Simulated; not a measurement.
# Sn4Nb10Si2, r2SCAN: a self-consistent calculation at fixed positions

Program: an electronic-structure code (development build), plane waves with its own PAW datasets. The cell is strained, with displaced atoms. It was generated, and needn't be a real material.

## Input

Lengths are in Å, energies in eV and positions fractional. Keys for the starting density, mixing and convergence are left out.

```yaml
crystal:
  lattice:
    - [-0.001132, 0.001858, 5.225596]
    - [5.361702, -5.362765, 2.609731]
    - [5.359231, 5.359163, -2.612054]
  atoms:
    - { symbol: Sn, position: [0.670983, 0.48654, 0.834506] }
    - { symbol: Sn, position: [0.164881, 0.144813, 0.520376] }
    - { symbol: Sn, position: [0.375241, 0.500084, 0.175861] }
    - { symbol: Sn, position: [0.810407, 0.818232, 0.49543] }
    - { symbol: Nb, position: [0.276397, 0.82924, 0.28348] }
    - { symbol: Nb, position: [0.096131, 0.706723, 0.86947] }
    - { symbol: Nb, position: [0.747027, 0.174487, 0.726018] }
    - { symbol: Nb, position: [0.927064, 0.289227, 0.138042] }
    - { symbol: Nb, position: [0.282737, 0.287965, 0.854123] }
    - { symbol: Nb, position: [0.390216, 0.858363, 0.66092] }
    - { symbol: Nb, position: [0.729414, 0.704852, 0.119527] }
    - { symbol: Nb, position: [0.610108, 0.149812, 0.317417] }
    - { symbol: Nb, position: [0.728781, 0.514067, 0.487986] }
    - { symbol: Nb, position: [0.2559, 0.483049, 0.486717] }
    - { symbol: Si, position: [0.236197, 0.021583, 0.986413] }
    - { symbol: Si, position: [0.76963, 0.993764, 0.005065] }
kpoints:
  mp_grid: { grid: [4, 3, 3], shift: [0.5, 0.0, 0.0] }
magnetization:
  spin_polarized: false
scf:
  occupations: { method: fermi_dirac }
  lower_state_search: "off"
hamiltonian:
  pseudopotentials: { kind: paw }
  xc: r2scan
basis:
  ecutwfc: 500
```

## Result

- Free energy: -71070.5355 eV per cell, -4441.9085 eV per atom (its zero depends on the PAW datasets)
- Energy extrapolated to zero smearing: -71070.3776 eV per cell
- Valence electrons: 194
- k-points at the start of the run: 18
- Spin: not polarised

Electrons near each atom are the smooth valence density's integral over a sphere (radii in Å: Sn 1.40, Nb 1.40, Si 1.40). The spheres may overlap, only waves up to 11 Å⁻¹ are summed, and the values aren't ionic charges.

| Atom | Electrons |
|---|---|
| Sn 1 | 12.72 |
| Sn 2 | 12.72 |
| Sn 3 | 12.76 |
| Sn 4 | 12.65 |
| Nb 5 | 11.37 |
| Nb 6 | 11.18 |
| Nb 7 | 11.43 |
| Nb 8 | 11.25 |
| Nb 9 | 11.35 |
| Nb 10 | 11.37 |
| Nb 11 | 11.26 |
| Nb 12 | 11.19 |
| Nb 13 | 11.60 |
| Nb 14 | 11.43 |
| Si 15 | 3.54 |
| Si 16 | 3.53 |

Long-wave Fourier components of the smooth valence density, as its integral over the cell times exp(-iG·r), in electrons:

| h k l | d, Å | Re | Im |
|---|---|---|---|
| 0 1 0 | 7.584 | -15.8 | -0.78 |
| 0 0 1 | 7.579 | -13.8 | -0.49 |
| 0 1 -1 | 5.362 | -17.4 | -4.65 |
| 0 1 1 | 5.361 | -5.87 | 0.77 |
| 1 0 0 | 4.699 | -7.89 | 1.62 |
| 1 0 -1 | 4.698 | 3.08 | -1.27 |
| 1 1 0 | 4.697 | 6.57 | -5.23 |
| 1 1 -1 | 4.696 | 3.46 | 4.31 |
| 0 2 0 | 3.792 | -12.7 | -1.08 |
| 0 0 2 | 3.790 | 0.28 | 1.21 |
| 1 -1 0 | 3.535 | 6.62 | -2.03 |
| 1 -1 -1 | 3.535 | -14.7 | -0.17 |
| 1 0 1 | 3.534 | 1.32 | 4.82 |
| 1 0 -2 | 3.533 | 13.8 | 1.92 |

This state isn't known to be the ground state.
